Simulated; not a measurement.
# HOCl4, r2SCAN: a self-consistent calculation at fixed positions

Program: an electronic-structure code (development build), plane waves with its own PAW datasets. The cell is a known structure type with other elements put in, then strained and with its atoms displaced. It was generated, and needn't be a real material.

## Input

Lengths are in Å, energies in eV and positions fractional. Keys for the starting density, mixing and convergence are left out.

```yaml
crystal:
  lattice:
    - [0.004768, -0.01051, 3.759446]
    - [3.992555, -3.999407, 1.895937]
    - [3.985118, 3.996738, -1.885817]
  atoms:
    - { symbol: H, position: [0.959057, 0.028595, 0.006947] }
    - { symbol: O, position: [0.580397, 0.00905, 0.003561] }
    - { symbol: Cl, position: [0.340625, 0.817137, 0.321839] }
    - { symbol: Cl, position: [0.127752, 0.677918, 0.815638] }
    - { symbol: Cl, position: [0.790741, 0.171544, 0.68512] }
    - { symbol: Cl, position: [0.013465, 0.320861, 0.183473] }
kpoints:
  mp_grid: { grid: [5, 3, 3], shift: [0.0, 0.0, 0.0] }
magnetization:
  spin_polarized: false
scf:
  occupations: { method: methfessel_paxton, width: 0.0216 }
  lower_state_search: "off"
hamiltonian:
  pseudopotentials: { kind: paw }
  xc: r2scan
basis:
  ecutwfc: 500
```

## Result

- Free energy: -4909.5108 eV per cell, -818.2518 eV per atom (its zero depends on the PAW datasets)
- Energy extrapolated to zero smearing: -4909.5108 eV per cell
- Valence electrons: 35
- k-points at the start of the run: 23
- Spin: not polarised

Electrons near each atom are the smooth valence density's integral over a sphere (radii in Å: H 0.66, O 0.95, Cl 1.28). The spheres may overlap, only waves up to 11 Å⁻¹ are summed, and the values aren't ionic charges.

| Atom | Electrons |
|---|---|
| H 1 | 0.45 |
| O 2 | 5.21 |
| Cl 3 | 5.87 |
| Cl 4 | 5.86 |
| Cl 5 | 5.88 |
| Cl 6 | 5.90 |

Long-wave Fourier components of the smooth valence density, as its integral over the cell times exp(-iG·r), in electrons:

| h k l | d, Å | Re | Im |
|---|---|---|---|
| 0 1 0 | 5.646 | 6.28 | -0.28 |
| 0 0 1 | 5.642 | 6.09 | -0.05 |
| 0 1 -1 | 3.993 | 2.34 | -0.78 |
| 0 1 1 | 3.989 | 2.12 | -0.53 |
| 1 1 -1 | 3.409 | 4.19 | -1.04 |
| 1 1 0 | 3.404 | 1.97 | 0.40 |
| 1 0 -1 | 3.397 | 3.85 | -0.75 |
| 1 0 0 | 3.394 | 2.04 | -0.31 |
| 0 2 0 | 2.823 | -3.17 | -0.94 |
| 0 0 2 | 2.821 | -3.66 | -0.06 |
| 1 2 -1 | 2.597 | -10.7 | 5.28 |
| 1 2 0 | 2.595 | -2.44 | 2.56 |
| 1 1 -2 | 2.594 | -4.04 | 1.88 |
| 1 0 -2 | 2.588 | -10.5 | 5.11 |

This state isn't known to be the ground state.
